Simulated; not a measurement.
# K2PtCl6, r2SCAN: a self-consistent calculation at fixed positions

Program: an electronic-structure code (development build), plane waves with its own PAW datasets. The cell is disordered. It was generated, and needn't be a real material.

## Input

Lengths are in Å, energies in eV and positions fractional. Keys for the starting density, mixing and convergence are left out.

```yaml
crystal:
  lattice:
    - [6.626199, -0.574973, -0.052944]
    - [-0.339256, 5.014899, -1.590439]
    - [-0.403396, 4.417102, 6.349902]
  atoms:
    - { symbol: K, position: [0.568769, 0.961988, 0.127545] }
    - { symbol: K, position: [0.391112, 0.295862, 0.454132] }
    - { symbol: Pt, position: [0.312172, 0.667769, 0.777281] }
    - { symbol: Cl, position: [0.023976, 0.287702, 0.018502] }
    - { symbol: Cl, position: [0.713934, 0.008694, 0.748171] }
    - { symbol: Cl, position: [0.040216, 0.26323, 0.692436] }
    - { symbol: Cl, position: [0.886603, 0.347938, 0.326333] }
    - { symbol: Cl, position: [0.714236, 0.516745, 0.837151] }
    - { symbol: Cl, position: [0.069367, 0.779788, 0.111409] }
kpoints:
  mp_grid: { grid: [3, 4, 3], shift: [0.5, 0.5, 0.0] }
magnetization:
  spin_polarized: false
scf:
  occupations: { method: cold, width: 0.2085 }
  lower_state_search: "off"
hamiltonian:
  pseudopotentials: { kind: paw }
  xc: r2scan
basis:
  ecutwfc: 500
```

## Result

- Free energy: -22124.0323 eV per cell, -2458.2258 eV per atom (its zero depends on the PAW datasets)
- Energy extrapolated to zero smearing: -22124.0382 eV per cell
- Valence electrons: 78
- k-points at the start of the run: 18
- Spin: not polarised

Electrons near each atom are the smooth valence density's integral over a sphere (radii in Å: K 1.40, Pt 1.40, Cl 1.28). The spheres may overlap, only waves up to 11 Å⁻¹ are summed, and the values aren't ionic charges.

| Atom | Electrons |
|---|---|
| K 1 | 7.80 |
| K 2 | 7.80 |
| Pt 3 | 16.55 |
| Cl 4 | 6.06 |
| Cl 5 | 6.13 |
| Cl 6 | 6.12 |
| Cl 7 | 6.13 |
| Cl 8 | 6.09 |
| Cl 9 | 6.09 |

Long-wave Fourier components of the smooth valence density, as the integral over the cell of the density times exp(-iG·r), in electrons:

| h k l | d, Å | Re | Im |
|---|---|---|---|
| 0 0 1 | 7.375 | 9.80 | 15.5 |
| 1 0 0 | 6.567 | 0.53 | -5.60 |
| 1 0 -1 | 5.080 | -3.04 | 7.46 |
| 0 1 0 | 4.997 | -6.43 | -1.65 |
| 0 1 1 | 4.832 | -6.01 | 4.03 |
| 1 0 1 | 4.745 | 11.6 | -1.84 |
| 1 -1 -1 | 4.226 | 7.09 | 4.76 |
| 1 -1 0 | 4.223 | -13.7 | 17.3 |
| 1 1 0 | 3.768 | 4.50 | -0.84 |
| 0 0 2 | 3.688 | -14.3 | 0.67 |
| 0 1 -1 | 3.675 | 11.6 | 18.5 |
| 1 1 1 | 3.627 | 3.23 | 9.30 |
| 0 1 2 | 3.484 | 6.36 | -27.2 |
| 1 0 -2 | 3.314 | 2.07 | 4.15 |

This state isn't known to be the ground state.
